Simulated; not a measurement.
# Sm2Cs2Bi2Se6, PBE: a self-consistent calculation at fixed positions

Program: an electronic-structure code (development build), plane waves with its own PAW datasets. The cell is a known structure type with other elements put in, at an estimated volume. It was generated, and needn't be a real material.

## Input

Lengths are in Å, energies in eV and positions fractional. Keys for the starting density, mixing and convergence are left out.

```yaml
crystal:
  lattice:
    - [4.352391, 0.0, 0.0]
    - [2.176195, -7.986706, 0.0]
    - [0.0, 0.0, -11.338791]
  atoms:
    - { symbol: Sm, position: [0.0, 0.0, 0.0] }
    - { symbol: Sm, position: [0.0, 0.0, 0.5] }
    - { symbol: Cs, position: [0.74249, 0.51502, 0.75] }
    - { symbol: Cs, position: [0.25751, 0.48498, 0.25] }
    - { symbol: Bi, position: [0.45927, 0.08146, 0.75] }
    - { symbol: Bi, position: [0.54073, 0.91854, 0.25] }
    - { symbol: Se, position: [0.37827, 0.24346, 0.9512] }
    - { symbol: Se, position: [0.62173, 0.75654, 0.4512] }
    - { symbol: Se, position: [0.62173, 0.75654, 0.0488] }
    - { symbol: Se, position: [0.37827, 0.24346, 0.5488] }
    - { symbol: Se, position: [0.06034, 0.87932, 0.75] }
    - { symbol: Se, position: [0.93966, 0.12068, 0.25] }
kpoints:
  mp_grid: { grid: [4, 3, 2], shift: [0.0, 0.5, 0.0] }
magnetization:
  spin_polarized: false
scf:
  occupations: { method: fermi_dirac }
  lower_state_search: "off"
hamiltonian:
  pseudopotentials: { kind: paw }
  xc: pbe
basis:
  ecutwfc: 420
```

## Result

- Free energy: -85440.6322 eV per cell, -7120.0527 eV per atom (its zero depends on the PAW datasets)
- Energy extrapolated to zero smearing: -85439.7963 eV per cell
- Valence electrons: 176
- k-points at the start of the run: 14
- Spin: not polarised

Electrons near each atom are the smooth valence density's integral over a sphere (radii in Å: Sm 1.40, Cs 1.40, Bi 1.40, Se 1.40). The spheres may overlap, only waves up to 11 Å⁻¹ are summed, and the values aren't ionic charges.

| Atom | Electrons |
|---|---|
| Sm 1 | 13.70 |
| Sm 2 | 13.70 |
| Cs 3 | 6.70 |
| Cs 4 | 6.70 |
| Bi 5 | 12.95 |
| Bi 6 | 12.95 |
| Se 7 | 15.09 |
| Se 8 | 15.09 |
| Se 9 | 15.09 |
| Se 10 | 15.09 |
| Se 11 | 15.14 |
| Se 12 | 15.14 |

Long-wave Fourier components of the smooth valence density, as its integral over the cell times exp(-iG·r), in electrons:

| h k l | d, Å | Re | Im |
|---|---|---|---|
| 0 1 0 | 7.987 | 61.5 | 0.00 |
| 0 1 1 | 6.529 | 8.74 | 0.00 |
| 0 1 -1 | 6.529 | -8.74 | 0.00 |
| 0 0 2 | 5.669 | 7.50 | 0.00 |
| 0 1 2 | 4.623 | -2.48 | 0.00 |
| 0 1 -2 | 4.623 | -2.48 | 0.00 |
| 1 0 0 | 4.199 | -11.7 | 0.00 |
| 1 1 0 | 4.199 | -11.7 | 0.00 |
| 0 2 0 | 3.993 | -8.07 | 0.00 |
| 1 0 1 | 3.938 | 15.9 | 0.00 |
| 1 0 -1 | 3.938 | -15.9 | 0.00 |
| 1 1 1 | 3.938 | -15.9 | 0.00 |
| 1 1 -1 | 3.938 | 15.9 | 0.00 |
| 0 2 1 | 3.767 | -5.52 | 0.00 |

This state isn't known to be the ground state.
